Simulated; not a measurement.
# Ru2As, HSE06: a self-consistent calculation at fixed positions

Program: an electronic-structure code (development build), plane waves with its own PAW datasets. The cell is a known structure type with other elements put in, then strained and with its atoms displaced. It was generated, and needn't be a real material.

## Input

Lengths are in Å, energies in eV and positions fractional. Keys for the starting density, mixing and convergence are left out.

```yaml
crystal:
  lattice:
    - [0.012146, 2.959539, 2.775695]
    - [2.816891, 0.090504, 2.697337]
    - [2.969259, 3.033548, -0.061863]
  atoms:
    - { symbol: Ru, position: [0.241254, 0.294974, 0.219384] }
    - { symbol: Ru, position: [0.755062, 0.731053, 0.752468] }
    - { symbol: As, position: [0.98092, 0.991365, 0.016427] }
kpoints:
  mp_grid: { grid: [3, 4, 3], shift: [0, 0, 0] }
magnetization:
  spin_polarized: false
scf:
  occupations: { method: fermi_dirac, width: 0.1208 }
hamiltonian:
  pseudopotentials: { kind: paw }
  xc: hse06
basis:
  ecutwfc: 420
```

## Result

The hybrid ran on the mesh above. Its free energy and density were then corrected to a 5×6×5 mesh, by adding the change that a PBE run showed between the two meshes.

- Free energy: -16617.3860 eV per cell, -5539.1287 eV per atom (its zero depends on the PAW datasets)
- Valence electrons: 47
- k-points at the start of the run: 19
- Spin: not polarised

Electrons near each atom are the smooth valence density's integral over a sphere (radii in Å: Ru 1.40, As 1.40). The spheres may overlap, only waves up to 11 Å⁻¹ are summed, and the values aren't ionic charges.

| Atom | Electrons |
|---|---|
| Ru 1 | 15.44 |
| Ru 2 | 15.36 |
| As 3 | 14.94 |

Long-wave Fourier components of the smooth valence density, as its integral over the cell times exp(-iG·r), in electrons:

| h k l | d, Å | Re | Im |
|---|---|---|---|
| 0 0 1 | 3.417 | 13.0 | -0.91 |
| 1 1 1 | 3.317 | 11.7 | 0.78 |
| 1 0 0 | 3.309 | 11.5 | 1.27 |
| 0 1 0 | 3.186 | 6.22 | 0.90 |
| 1 0 1 | 2.948 | -8.79 | -1.73 |
| 0 1 1 | 2.881 | -8.76 | -0.60 |
| 1 1 0 | 2.765 | -8.23 | 2.92 |
| 1 1 2 | 2.121 | 20.2 | 1.11 |
| 1 0 -1 | 2.046 | 19.1 | 0.70 |
| 2 1 1 | 2.025 | 18.9 | 1.73 |
| 0 1 -1 | 2.009 | 18.0 | -0.74 |
| 1 -1 0 | 2.004 | 18.2 | 1.51 |
| 1 2 1 | 1.947 | 17.5 | 0.19 |
| 1 0 2 | 1.796 | 3.93 | -1.00 |

This state isn't known to be the ground state.
